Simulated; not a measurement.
# SnH6K2O6, PBEsol: a self-consistent calculation at fixed positions

Program: an electronic-structure code (development build), plane waves with its own PAW datasets. The cell is strained, with displaced atoms. It was generated, and needn't be a real material.

## Input

Lengths are in Å, energies in eV and positions fractional. Keys for the starting density, mixing and convergence are left out.

```yaml
crystal:
  lattice:
    - [3.213914, 1.874673, 4.204323]
    - [-3.191561, 1.866937, 4.190627]
    - [0.004477, -3.687053, 4.173351]
  atoms:
    - { symbol: Sn, position: [0.010372, 0.012973, 0.003883] }
    - { symbol: H, position: [0.229565, 0.368831, 0.785946] }
    - { symbol: H, position: [0.805767, 0.221856, 0.347039] }
    - { symbol: H, position: [0.357139, 0.829047, 0.261649] }
    - { symbol: H, position: [0.760247, 0.626646, 0.203421] }
    - { symbol: H, position: [0.218566, 0.762881, 0.627001] }
    - { symbol: H, position: [0.660458, 0.196719, 0.748511] }
    - { symbol: K, position: [0.287727, 0.277485, 0.306219] }
    - { symbol: K, position: [0.741834, 0.681362, 0.735441] }
    - { symbol: O, position: [0.310728, 0.16084, 0.785324] }
    - { symbol: O, position: [0.800433, 0.306335, 0.149339] }
    - { symbol: O, position: [0.18428, 0.79027, 0.289434] }
    - { symbol: O, position: [0.71558, 0.813346, 0.224821] }
    - { symbol: O, position: [0.212206, 0.700136, 0.819461] }
    - { symbol: O, position: [0.835542, 0.222345, 0.66764] }
kpoints:
  mp_grid: { grid: [4, 4, 4], shift: [0.0, 0.0, 0.0] }
magnetization:
  spin_polarized: false
scf:
  occupations: { method: fermi_dirac }
  lower_state_search: "off"
hamiltonian:
  pseudopotentials: { kind: paw }
  xc: pbesol
basis:
  ecutwfc: 420
```

## Result

- Free energy: -12445.3067 eV per cell, -829.6871 eV per atom (its zero depends on the PAW datasets)
- Energy extrapolated to zero smearing: -12445.3067 eV per cell
- Valence electrons: 74
- k-points at the start of the run: 36
- Spin: not polarised

Electrons near each atom are the smooth valence density's integral over a sphere (radii in Å: Sn 1.40, H 0.66, K 1.40, O 0.95). The spheres may overlap, only waves up to 11 Å⁻¹ are summed, and the values aren't ionic charges.

| Atom | Electrons |
|---|---|
| Sn 1 | 13.03 |
| H 2 | 0.79 |
| H 3 | 0.88 |
| H 4 | 0.94 |
| H 5 | 0.92 |
| H 6 | 0.98 |
| H 7 | 1.05 |
| K 8 | 7.89 |
| K 9 | 7.91 |
| O 10 | 5.78 |
| O 11 | 5.86 |
| O 12 | 5.84 |
| O 13 | 5.79 |
| O 14 | 5.80 |
| O 15 | 5.83 |

Long-wave Fourier components of the smooth valence density, as its integral over the cell times exp(-iG·r), in electrons:

| h k l | d, Å | Re | Im |
|---|---|---|---|
| 1 0 0 | 5.096 | 13.5 | -0.66 |
| 0 1 0 | 5.074 | 10.4 | -1.02 |
| 0 0 1 | 5.067 | 10.9 | 0.08 |
| 1 1 1 | 4.189 | 12.5 | -2.39 |
| 1 1 0 | 4.181 | 7.67 | -3.60 |
| 1 0 1 | 4.156 | 8.21 | 0.70 |
| 0 1 1 | 4.146 | 8.09 | -0.75 |
| 1 0 -1 | 3.211 | 8.36 | 0.30 |
| 0 1 -1 | 3.204 | 7.14 | 2.36 |
| 1 -1 0 | 3.203 | 7.46 | -2.83 |
| 2 1 1 | 2.744 | 5.21 | -1.89 |
| 1 2 1 | 2.734 | 4.51 | -2.35 |
| 1 1 2 | 2.725 | 6.12 | -5.46 |
| 1 1 -1 | 2.718 | 5.60 | -1.41 |

This state isn't known to be the ground state.
